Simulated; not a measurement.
# Nd2Ni4Si2, r2SCAN +U: a self-consistent calculation at fixed positions

Program: an electronic-structure code (development build), plane waves with its own PAW datasets. The cell is a known structure type with other elements put in, at an estimated volume. It was generated, and needn't be a real material.

## Input

Lengths are in Å, energies in eV and positions fractional. Keys for the starting density, mixing and convergence are left out.

```yaml
crystal:
  lattice:
    - [2.00676589, 3.47582305, 0.0]
    - [6.02029767, -3.47582305, 0.0]
    - [-2.00676589, 1.15860432, 5.00607487]
  atoms:
    - { symbol: Nd, position: [0.0, 0.0, 0.0], spin: 3.0 }
    - { symbol: Nd, position: [0.5, 0.5, 0.0], spin: 3.0 }
    - { symbol: Ni, position: [0.0, 0.19763, 0.59289], spin: 2.0 }
    - { symbol: Ni, position: [0.5, 0.69763, 0.59289], spin: 2.0 }
    - { symbol: Ni, position: [0.0, 0.80237, 0.40711], spin: 2.0 }
    - { symbol: Ni, position: [0.5, 0.30237, 0.40711], spin: 2.0 }
    - { symbol: Si, position: [0.0, 0.5, 0.5] }
    - { symbol: Si, position: [0.5, 0.0, 0.5] }
kpoints:
  mp_grid: { grid: [5, 3, 4], shift: [0.5, 0.0, 0.5] }
magnetization:
  spin_polarized: true
scf:
  occupations: { method: gaussian, width: 0.0781 }
hamiltonian:
  pseudopotentials: { kind: paw }
  xc: r2scan
  hubbard:
    projectors: all-electron-ortho-atomic
    sites: [{ species: Ni, l: d, u: 2.0, j: 0.66 }]
basis:
  ecutwfc: 500
```

## Result

- Free energy: -39352.3762 eV per cell, -4919.0470 eV per atom (its zero depends on the PAW datasets)
- Energy extrapolated to zero smearing: -39352.3652 eV per cell
- Valence electrons: 108
- k-points at the start of the run: 30 (the crystal's symmetry wasn't imposed)
- Spin: collinear
- Total spin moment of the cell: about 6.5 μB

Electrons near each atom are the smooth valence density's integral over a sphere (radii in Å: Nd 1.40, Ni 1.38, Si 1.40). The spheres may overlap, only waves up to 11 Å⁻¹ are summed, and the values aren't ionic charges. The spin moments are the program's own, from other spheres that don't overlap.

| Atom | Electrons | Spin moment, μB |
|---|---|---|
| Nd 1 | 11.50 | 3.25 |
| Nd 2 | 11.50 | 3.25 |
| Ni 3 | 17.98 | -0.10 |
| Ni 4 | 17.98 | -0.10 |
| Ni 5 | 17.98 | -0.10 |
| Ni 6 | 17.98 | -0.10 |
| Si 7 | 3.68 | -0.02 |
| Si 8 | 3.68 | -0.02 |

Long-wave Fourier components of the smooth valence density, as its integral over the cell times exp(-iG·r), in electrons:

| h k l | d, Å | Re | Im |
|---|---|---|---|
| 0 0 1 | 5.006 | -38.8 | 0.00 |
| 1 -1 0 | 3.386 | 30.8 | 0.00 |
| 0 2 -1 | 3.386 | 30.8 | 0.00 |
| 1 1 0 | 3.386 | 30.8 | 0.00 |
| 1 -1 1 | 3.154 | -27.9 | 0.00 |
| 0 2 0 | 3.154 | -27.9 | 0.00 |
| 1 1 -1 | 3.154 | -27.9 | 0.00 |
| 1 -1 -1 | 2.551 | 24.2 | 0.00 |
| 0 2 -2 | 2.551 | 24.2 | 0.00 |
| 1 1 1 | 2.551 | 24.2 | 0.00 |
| 0 0 2 | 2.503 | 30.2 | 0.00 |
| 0 2 1 | 2.273 | 54.1 | 0.00 |
| 1 1 -2 | 2.273 | 54.1 | 0.00 |
| 1 -1 2 | 2.273 | 54.1 | 0.00 |

This state isn't known to be the ground state. An open f shell has many self-consistent states, and a run often ends in a higher one.
